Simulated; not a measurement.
# Ge2Lu2Au2, a composed functional: a self-consistent calculation at fixed positions

Program: an electronic-structure code (development build), plane waves with its own PAW datasets. The cell is a known structure type with other elements put in, at an estimated volume, with no exact symmetry. It was generated, and needn't be a real material.

## Input

Lengths are in Å, energies in eV and positions fractional. Keys for the starting density, mixing and convergence are left out.

```yaml
crystal:
  lattice:
    - [4.23613079, 0.02335094, 0.04371951]
    - [-2.09784325, 3.7542838, 0.01506426]
    - [0.07104894, 0.06928681, 6.91758221]
  atoms:
    - { symbol: Ge, position: [0.259996, 0.672071, 0.284882] }
    - { symbol: Ge, position: [0.637803, 0.304812, 0.759336] }
    - { symbol: Lu, position: [0.047699, 0.95275, 0.962346] }
    - { symbol: Lu, position: [0.917458, 0.942889, 0.536475] }
    - { symbol: Au, position: [0.329192, 0.700653, 0.692403] }
    - { symbol: Au, position: [0.613297, 0.309528, 0.210406] }
kpoints:
  mp_grid: { grid: [5, 5, 3], shift: [0.5, 0.0, 0.5] }
magnetization:
  spin_polarized: false
scf:
  occupations: { method: fermi_dirac }
  lower_state_search: "off"
hamiltonian:
  pseudopotentials: { kind: paw }
  xc: { exchange: { rpbe: 0.72, rpw86: 0.28 }, correlation: pbe }
basis:
  ecutwfc: 420
```

## Result

- Free energy: -64501.8645 eV per cell, -10750.3108 eV per atom (its zero depends on the PAW datasets)
- Energy extrapolated to zero smearing: -64501.8343 eV per cell
- Valence electrons: 116
- k-points at the start of the run: 38
- Spin: not polarised

Electrons near each atom are the smooth valence density's integral over a sphere (radii in Å: Ge 1.40, Lu 1.40, Au 1.40). The spheres may overlap, only waves up to 11 Å⁻¹ are summed, and the values aren't ionic charges.

| Atom | Electrons |
|---|---|
| Ge 1 | 13.25 |
| Ge 2 | 13.53 |
| Lu 3 | 23.11 |
| Lu 4 | 23.29 |
| Au 5 | 18.45 |
| Au 6 | 18.09 |

Long-wave Fourier components of the smooth valence density, as the integral over the cell of the density times exp(-iG·r), in electrons:

| h k l | d, Å | Re | Im |
|---|---|---|---|
| 0 0 1 | 6.915 | -3.93 | 10.2 |
| 0 1 0 | 3.765 | 18.5 | 12.1 |
| 1 0 0 | 3.708 | 10.3 | -1.76 |
| 1 -1 0 | 3.675 | 6.18 | -14.5 |
| 0 0 2 | 3.458 | -7.98 | -9.00 |
| 0 1 1 | 3.334 | -5.72 | -0.73 |
| 1 0 1 | 3.306 | 0.84 | -0.03 |
| 0 1 -1 | 3.280 | 8.27 | -20.8 |
| 1 -1 1 | 3.256 | -3.40 | -13.6 |
| 1 -1 -1 | 3.234 | 4.92 | -27.2 |
| 1 0 -1 | 3.231 | 1.19 | -10.5 |
| 0 1 2 | 2.572 | 38.3 | 13.1 |
| 1 0 2 | 2.564 | 47.3 | 11.5 |
| 1 -1 2 | 2.529 | 48.1 | 2.13 |

This state isn't known to be the ground state.
